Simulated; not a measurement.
# CaF6Pd, r2SCAN: a self-consistent calculation at fixed positions

Program: an electronic-structure code (development build), plane waves with its own PAW datasets. The cell matches entry 1537399 of the Crystallography Open Database, at 0.986 times its volume per atom.

## Input

Lengths are in Å, energies in eV and positions fractional. Keys for the starting density, mixing and convergence are left out.

```yaml
crystal:
  lattice:
    - [2.582982, 4.473855, 0.0]
    - [-2.582982, 4.473855, 0.0]
    - [-2.582982, 1.491282, 4.840807]
  atoms:
    - { symbol: Ca, position: [0.5, 0.0, 0.5] }
    - { symbol: F, position: [0.249, 0.846, 0.79] }
    - { symbol: F, position: [0.905, 0.459, 0.79] }
    - { symbol: F, position: [0.636, 0.115, 0.79] }
    - { symbol: F, position: [0.751, 0.154, 0.21] }
    - { symbol: F, position: [0.095, 0.541, 0.21] }
    - { symbol: F, position: [0.364, 0.885, 0.21] }
    - { symbol: Pd, position: [0.0, 0.0, 0.0] }
kpoints:
  mp_grid: { grid: [4, 5, 4], shift: [0.0, 0.5, 0.0] }
magnetization:
  spin_polarized: false
scf:
  occupations: { method: gaussian, width: 0.263 }
  lower_state_search: "off"
hamiltonian:
  pseudopotentials: { kind: paw }
  xc: r2scan
total_charge: 2
basis:
  ecutwfc: 500
```

## Result

- Free energy: -13671.7137 eV per cell, -1708.9642 eV per atom (its zero depends on the PAW datasets)
- Energy extrapolated to zero smearing: -13671.5457 eV per cell
- Valence electrons: 68
- k-points at the start of the run: 42
- Spin: not polarised

Electrons near each atom are the smooth valence density's integral over a sphere (radii in Å: Ca 1.40, F 0.96, Pd 1.40). The spheres may overlap, only waves up to 11 Å⁻¹ are summed, and the values aren't ionic charges.

| Atom | Electrons |
|---|---|
| Ca 1 | 8.51 |
| F 2 | 6.60 |
| F 3 | 6.60 |
| F 4 | 6.60 |
| F 5 | 6.60 |
| F 6 | 6.60 |
| F 7 | 6.60 |
| Pd 8 | 18.00 |

Long-wave Fourier components of the smooth valence density, as its integral over the cell times exp(-iG·r), in electrons:

| h k l | d, Å | Re | Im |
|---|---|---|---|
| 0 0 1 | 4.841 | 16.4 | 0.00 |
| 1 0 0 | 4.276 | 8.79 | 0.00 |
| 0 1 1 | 4.276 | 8.79 | 0.00 |
| 1 1 0 | 4.276 | 8.79 | 0.00 |
| 1 0 -1 | 3.809 | 23.6 | 0.00 |
| 1 1 1 | 3.809 | 23.6 | 0.00 |
| 0 1 0 | 3.809 | 23.6 | 0.00 |
| 0 1 2 | 2.819 | 13.2 | 0.00 |
| 1 0 1 | 2.819 | 13.2 | 0.00 |
| 1 1 -1 | 2.819 | 13.2 | 0.00 |
| 1 2 1 | 2.583 | 0.74 | 0.00 |
| 1 -1 -1 | 2.583 | 0.74 | 0.00 |
| 2 1 0 | 2.583 | 0.74 | 0.00 |
| 0 1 -1 | 2.436 | 4.55 | 0.00 |

This state isn't known to be the ground state.
